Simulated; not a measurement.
# ScB2, a composed functional: a self-consistent calculation at fixed positions

Program: an electronic-structure code (development build), plane waves with its own PAW datasets. The cell is strained, with displaced atoms. It was generated, and needn't be a real material.

## Input

Lengths are in Å, energies in eV and positions fractional. Keys for the starting density, mixing and convergence are left out.

```yaml
crystal:
  lattice:
    - [1.54066, 2.578339, 0.010093]
    - [-1.546748, 2.581854, 0.027547]
    - [-0.019504, 0.024284, 3.391654]
  atoms:
    - { symbol: Sc, position: [0.991173, 0.012094, 0.017595] }
    - { symbol: B, position: [0.349997, 0.342176, 0.504343] }
    - { symbol: B, position: [0.67983, 0.679677, 0.496394] }
kpoints:
  mp_grid: { grid: [4, 4, 4], shift: [0, 0, 0] }
magnetization:
  spin_polarized: false
scf:
  occupations: { method: fermi_dirac, width: 0.1013 }
hamiltonian:
  pseudopotentials: { kind: paw }
  xc:
    exchange: pbe
    correlation: pbe
    exx: { coeff: 0.295, omega: 0.3 }
basis:
  ecutwfc: 420
```

## Result

The hybrid ran on the mesh above. Its free energy and density were then corrected to a 7×7×5 mesh, by adding the change that a PBE run showed between the two meshes.

- Free energy: -2450.4568 eV per cell, -816.8189 eV per atom (its zero depends on the PAW datasets)
- Valence electrons: 17
- k-points at the start of the run: 36
- Spin: not polarised

Electrons near each atom are the smooth valence density's integral over a sphere (radii in Å: Sc 1.40, B 1.15). The spheres may overlap, only waves up to 11 Å⁻¹ are summed, and the values aren't ionic charges.

| Atom | Electrons |
|---|---|
| Sc 1 | 10.17 |
| B 2 | 3.45 |
| B 3 | 3.46 |

Long-wave Fourier components of the smooth valence density, as its integral over the cell times exp(-iG·r), in electrons:

| h k l | d, Å | Re | Im |
|---|---|---|---|
| 0 0 1 | 3.391 | 3.57 | -0.79 |
| 0 1 0 | 2.652 | 4.46 | -0.35 |
| 1 0 0 | 2.647 | 4.40 | 0.44 |
| 1 1 0 | 2.580 | 4.36 | 0.08 |
| 0 1 1 | 2.107 | 4.97 | -0.85 |
| 1 0 -1 | 2.089 | 4.87 | 0.63 |
| 1 0 1 | 2.084 | 4.97 | -0.30 |
| 0 1 -1 | 2.072 | 4.83 | 0.10 |
| 1 1 1 | 2.068 | 4.80 | -0.65 |
| 1 1 -1 | 2.039 | 4.75 | 0.25 |
| 0 0 2 | 1.696 | 3.42 | -0.65 |
| 1 -1 0 | 1.544 | 2.61 | 0.33 |
| 1 2 0 | 1.504 | 2.39 | -0.24 |
| 2 1 0 | 1.501 | 2.40 | 0.07 |

This state isn't known to be the ground state.
